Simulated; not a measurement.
# Ir2Mn6N2, r2SCAN: a self-consistent calculation at fixed positions

Program: an electronic-structure code (development build), plane waves with its own PAW datasets. The cell is a slab in vacuum. It was generated, and needn't be a real material.

## Input

Lengths are in Å, energies in eV and positions fractional. Keys for the starting density, mixing and convergence are left out.

```yaml
crystal:
  lattice:
    - [3.851204, 0.0, 0.0]
    - [0.099705, 3.882245, 0.0]
    - [0.0, 0.0, 22.89597006]
  atoms:
    - { symbol: Ir, position: [0.013296, 0.971703, 0.45814683] }
    - { symbol: Ir, position: [0.087137, 0.978036, 0.62633619] }
    - { symbol: Mn, position: [0.532649, 0.484429, 0.45866959] }
    - { symbol: Mn, position: [0.571265, 0.480536, 0.62875563] }
    - { symbol: Mn, position: [0.001556, 0.475267, 0.37443604] }
    - { symbol: Mn, position: [0.032605, 0.481329, 0.53888193] }
    - { symbol: Mn, position: [0.509009, 0.013039, 0.37124437] }
    - { symbol: Mn, position: [0.552012, 0.986777, 0.54166774] }
    - { symbol: "N", position: [0.524714, 0.49747, 0.37458571] }
    - { symbol: "N", position: [0.552953, 0.50675, 0.54102509] }
kpoints:
  mp_grid: { grid: [5, 5, 1], shift: [0.5, 0.0, 0.0] }
magnetization:
  spin_polarized: false
scf:
  occupations: { method: gaussian, width: 0.0356 }
  lower_state_search: "off"
hamiltonian:
  pseudopotentials: { kind: paw }
  xc: r2scan
efield:
  axis: 3
  dipole_correction: true
basis:
  ecutwfc: 500
```

## Result

- Free energy: -48082.6825 eV per cell, -4808.2682 eV per atom (its zero depends on the PAW datasets)
- Energy extrapolated to zero smearing: -48082.6762 eV per cell
- Valence electrons: 134
- k-points at the start of the run: 13
- Spin: not polarised

Electrons near each atom are the smooth valence density's integral over a sphere (radii in Å: Ir 1.40, Mn 1.40, N 1.02). The spheres may overlap, only waves up to 11 Å⁻¹ are summed, and the values aren't ionic charges.

| Atom | Electrons |
|---|---|
| Ir 1 | 15.96 |
| Ir 2 | 15.74 |
| Mn 3 | 15.22 |
| Mn 4 | 14.38 |
| Mn 5 | 14.95 |
| Mn 6 | 15.17 |
| Mn 7 | 14.82 |
| Mn 8 | 15.13 |
| N 9 | 5.12 |
| N 10 | 5.24 |

Long-wave Fourier components of the smooth valence density, as its integral over the cell times exp(-iG·r), in electrons:

| h k l | d, Å | Re | Im |
|---|---|---|---|
| 0 0 1 | 22.896 | -111 | -1.56 |
| 0 0 2 | 11.448 | 54.7 | 2.01 |
| 0 0 3 | 7.632 | 1.13 | -0.73 |
| 0 0 4 | 5.724 | -28.5 | -2.06 |
| 0 0 5 | 4.579 | 21.0 | 5.19 |
| 0 1 0 | 3.882 | -6.97 | -1.88 |
| 1 0 0 | 3.850 | -6.68 | 3.98 |
| 0 1 1 | 3.828 | 4.08 | 2.91 |
| 0 1 -1 | 3.828 | 7.90 | -0.69 |
| 0 0 6 | 3.816 | 5.40 | -7.05 |
| 1 0 1 | 3.797 | 6.43 | -2.43 |
| 1 0 -1 | 3.797 | 3.83 | -5.16 |
| 0 1 2 | 3.677 | -1.05 | -1.67 |
| 0 1 -2 | 3.677 | -6.01 | 3.05 |

This state isn't known to be the ground state.
